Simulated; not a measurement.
# Ta4S8Al, r2SCAN: a self-consistent calculation at fixed positions

Program: an electronic-structure code (development build), plane waves with its own PAW datasets. The cell is a known structure type with other elements put in, at an estimated volume, with no exact symmetry. It was generated, and needn't be a real material.

## Input

Lengths are in Å, energies in eV and positions fractional. Keys for the starting density, mixing and convergence are left out.

```yaml
crystal:
  lattice:
    - [6.64130208, 0.0576302, 0.12296582]
    - [3.33312898, 6.12461627, -0.18866736]
    - [3.40047767, 1.80972168, 5.73243314]
  atoms:
    - { symbol: Ta, position: [0.402949, 0.406334, 0.393809] }
    - { symbol: S, position: [0.637877, 0.638169, 0.61967] }
    - { symbol: S, position: [0.640142, 0.637282, 0.097731] }
    - { symbol: S, position: [0.081415, 0.655173, 0.65506] }
    - { symbol: S, position: [0.635839, 0.111255, 0.638352] }
    - { symbol: Al, position: [0.998372, 0.985739, 0.009924] }
    - { symbol: S, position: [0.138185, 0.146642, 0.597392] }
    - { symbol: S, position: [0.601817, 0.146174, 0.144042] }
    - { symbol: S, position: [0.155958, 0.599734, 0.138231] }
    - { symbol: S, position: [0.134977, 0.136553, 0.134269] }
    - { symbol: Ta, position: [0.404737, 0.395361, 0.812841] }
    - { symbol: Ta, position: [0.824295, 0.401201, 0.399508] }
    - { symbol: Ta, position: [0.409709, 0.810479, 0.397923] }
kpoints:
  mp_grid: { grid: [4, 3, 3], shift: [0.0, 0.0, 0.0] }
magnetization:
  spin_polarized: false
scf:
  occupations: { method: methfessel_paxton, width: 0.0476 }
  lower_state_search: "off"
hamiltonian:
  pseudopotentials: { kind: paw }
  xc: r2scan
basis:
  ecutwfc: 500
```

## Result

- Free energy: -47578.2277 eV per cell, -3659.8637 eV per atom (its zero depends on the PAW datasets)
- Energy extrapolated to zero smearing: -47578.2277 eV per cell
- Valence electrons: 103
- k-points at the start of the run: 19
- Spin: not polarised

Electrons near each atom are the smooth valence density's integral over a sphere (radii in Å: Ta 1.40, S 1.32, Al 1.40). The spheres may overlap, only waves up to 11 Å⁻¹ are summed, and the values aren't ionic charges.

| Atom | Electrons |
|---|---|
| Ta 1 | 11.56 |
| S 2 | 5.91 |
| S 3 | 5.67 |
| S 4 | 5.56 |
| S 5 | 5.71 |
| Al 6 | 2.43 |
| S 7 | 5.55 |
| S 8 | 5.63 |
| S 9 | 5.62 |
| S 10 | 5.56 |
| Ta 11 | 11.56 |
| Ta 12 | 11.68 |
| Ta 13 | 11.56 |

Long-wave Fourier components of the smooth valence density, as its integral over the cell times exp(-iG·r), in electrons:

| h k l | d, Å | Re | Im |
|---|---|---|---|
| 0 1 0 | 5.891 | -20.3 | -8.81 |
| 0 0 1 | 5.737 | -19.5 | -9.47 |
| 1 1 1 | 5.525 | -18.1 | 10.9 |
| 1 0 0 | 5.382 | -19.3 | -7.60 |
| 1 0 1 | 4.968 | 7.76 | -0.66 |
| 1 1 0 | 4.871 | 8.18 | -0.56 |
| 0 1 1 | 4.777 | 8.27 | 0.25 |
| 0 1 -1 | 3.661 | 3.46 | -0.82 |
| 1 2 1 | 3.479 | 3.02 | -1.28 |
| 1 1 2 | 3.447 | 2.65 | -3.72 |
| 1 -1 0 | 3.440 | 3.64 | 0.03 |
| 1 0 -1 | 3.347 | 3.24 | -1.52 |
| 2 1 1 | 3.320 | 2.42 | -1.09 |
| 1 -1 1 | 3.073 | 8.14 | 8.16 |

This state isn't known to be the ground state.
